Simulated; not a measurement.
# La2B4C4, a composed functional: a self-consistent calculation at fixed positions

Program: an electronic-structure code (development build), plane waves with its own PAW datasets. The cell is strained, with displaced atoms. It was generated, and needn't be a real material.

## Input

Lengths are in Å, energies in eV and positions fractional. Keys for the starting density, mixing and convergence are left out.

```yaml
crystal:
  lattice:
    - [5.356583, -0.004577, -0.012226]
    - [-0.004577, 5.361836, -0.012899]
    - [-0.00896, -0.009453, 3.918608]
  atoms:
    - { symbol: La, position: [0.0257, 0.000372, 0.035737] }
    - { symbol: La, position: [0.521122, 0.512825, 0.022612] }
    - { symbol: B, position: [0.339591, 0.875658, 0.521104] }
    - { symbol: B, position: [0.166221, 0.342014, 0.452896] }
    - { symbol: B, position: [0.669228, 0.13719, 0.500859] }
    - { symbol: B, position: [0.879524, 0.638183, 0.554041] }
    - { symbol: C, position: [0.13866, 0.706769, 0.571818] }
    - { symbol: C, position: [0.333701, 0.145959, 0.513201] }
    - { symbol: C, position: [0.861795, 0.370784, 0.545879] }
    - { symbol: C, position: [0.668304, 0.801992, 0.484295] }
kpoints:
  mp_grid: { grid: [4, 4, 5], shift: [0.0, 0.0, 0.0] }
magnetization:
  spin_polarized: false
scf:
  occupations: { method: fermi_dirac, width: 0.0343 }
  lower_state_search: "off"
hamiltonian:
  pseudopotentials: { kind: paw }
  xc: { exchange: slater, correlation: lda }
total_charge: 1
basis:
  ecutwfc: 420
```

## Result

- Free energy: -13735.8407 eV per cell, -1373.5841 eV per atom (its zero depends on the PAW datasets)
- Energy extrapolated to zero smearing: -13735.8376 eV per cell
- Valence electrons: 49
- k-points at the start of the run: 42
- Spin: not polarised

Electrons near each atom are the smooth valence density's integral over a sphere (radii in Å: La 1.40, B 1.15, C 1.06). The spheres may overlap, only waves up to 11 Å⁻¹ are summed, and the values aren't ionic charges.

| Atom | Electrons |
|---|---|
| La 1 | 8.33 |
| La 2 | 8.23 |
| B 3 | 4.02 |
| B 4 | 3.54 |
| B 5 | 3.07 |
| B 6 | 4.50 |
| C 7 | 4.35 |
| C 8 | 4.42 |
| C 9 | 4.24 |
| C 10 | 4.08 |

Long-wave Fourier components of the smooth valence density, as its integral over the cell times exp(-iG·r), in electrons:

| h k l | d, Å | Re | Im |
|---|---|---|---|
| 0 1 0 | 5.362 | 0.33 | 1.68 |
| 1 0 0 | 5.356 | 1.54 | -0.56 |
| 0 0 1 | 3.918 | -7.45 | 0.32 |
| 1 -1 0 | 3.793 | 6.13 | -3.42 |
| 1 1 0 | 3.786 | 4.67 | -3.37 |
| 0 1 -1 | 3.171 | 0.59 | 0.74 |
| 1 0 -1 | 3.170 | -0.96 | -0.89 |
| 0 1 1 | 3.156 | -1.39 | -1.44 |
| 1 0 1 | 3.156 | -0.78 | 0.96 |
| 1 1 -1 | 2.732 | 11.4 | 0.43 |
| 1 -1 1 | 2.725 | 11.2 | -2.15 |
| 1 -1 -1 | 2.725 | 8.46 | 4.02 |
| 1 1 1 | 2.714 | 10.6 | -0.72 |
| 0 2 0 | 2.681 | 1.30 | -0.36 |

This state isn't known to be the ground state.
